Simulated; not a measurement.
# Ca2H2I2, PBE: a self-consistent calculation at fixed positions

Program: an electronic-structure code (development build), plane waves with its own PAW datasets. The cell is strained, with displaced atoms. It was generated, and needn't be a real material.

## Input

Lengths are in Å, energies in eV and positions fractional. Keys for the starting density, mixing and convergence are left out.

```yaml
crystal:
  lattice:
    - [3.910222, -0.007223, -0.072311]
    - [-0.007223, 4.078959, 0.005022]
    - [-0.158813, 0.011029, 8.782638]
  atoms:
    - { symbol: Ca, position: [0.982813, 0.486237, 0.158378] }
    - { symbol: Ca, position: [0.493171, 0.029054, 0.839326] }
    - { symbol: H, position: [0.99066, 0.017298, 0.997084] }
    - { symbol: H, position: [0.478237, 0.512509, 0.994596] }
    - { symbol: I, position: [0.990941, 0.47842, 0.675508] }
    - { symbol: I, position: [0.490393, 0.982788, 0.328246] }
kpoints:
  mp_grid: { grid: [5, 5, 2], shift: [0.5, 0.0, 0.0] }
magnetization:
  spin_polarized: false
scf:
  occupations: { method: fermi_dirac }
  lower_state_search: "off"
hamiltonian:
  pseudopotentials: { kind: paw }
  xc: pbe
basis:
  ecutwfc: 420
```

## Result

- Free energy: -18697.6964 eV per cell, -3116.2827 eV per atom (its zero depends on the PAW datasets)
- Energy extrapolated to zero smearing: -18697.6964 eV per cell
- Valence electrons: 56
- k-points at the start of the run: 26
- Spin: not polarised

Electrons near each atom are the smooth valence density's integral over a sphere (radii in Å: Ca 1.40, H 0.66, I 1.40). The spheres may overlap, only waves up to 11 Å⁻¹ are summed, and the values aren't ionic charges.

| Atom | Electrons |
|---|---|
| Ca 1 | 8.37 |
| Ca 2 | 8.41 |
| H 3 | 0.64 |
| H 4 | 0.64 |
| I 5 | 15.18 |
| I 6 | 15.17 |

Long-wave Fourier components of the smooth valence density, as its integral over the cell times exp(-iG·r), in electrons:

| h k l | d, Å | Re | Im |
|---|---|---|---|
| 0 0 1 | 8.778 | -2.85 | 0.30 |
| 0 0 2 | 4.389 | -19.1 | 0.37 |
| 0 1 0 | 4.079 | -0.04 | -2.26 |
| 1 0 0 | 3.908 | -0.03 | 0.32 |
| 0 1 1 | 3.703 | 2.75 | -11.0 |
| 0 1 -1 | 3.696 | -3.51 | 9.28 |
| 1 0 -1 | 3.620 | 0.71 | -9.81 |
| 1 0 1 | 3.523 | -0.10 | 10.0 |
| 0 1 2 | 2.991 | -1.29 | 27.3 |
| 0 1 -2 | 2.984 | 1.78 | -25.6 |
| 1 0 -2 | 2.973 | -1.95 | 26.3 |
| 0 0 3 | 2.926 | 10.2 | -0.81 |
| 1 0 2 | 2.867 | 1.46 | -25.8 |
| 1 -1 0 | 2.827 | -28.1 | 0.20 |

This state isn't known to be the ground state.
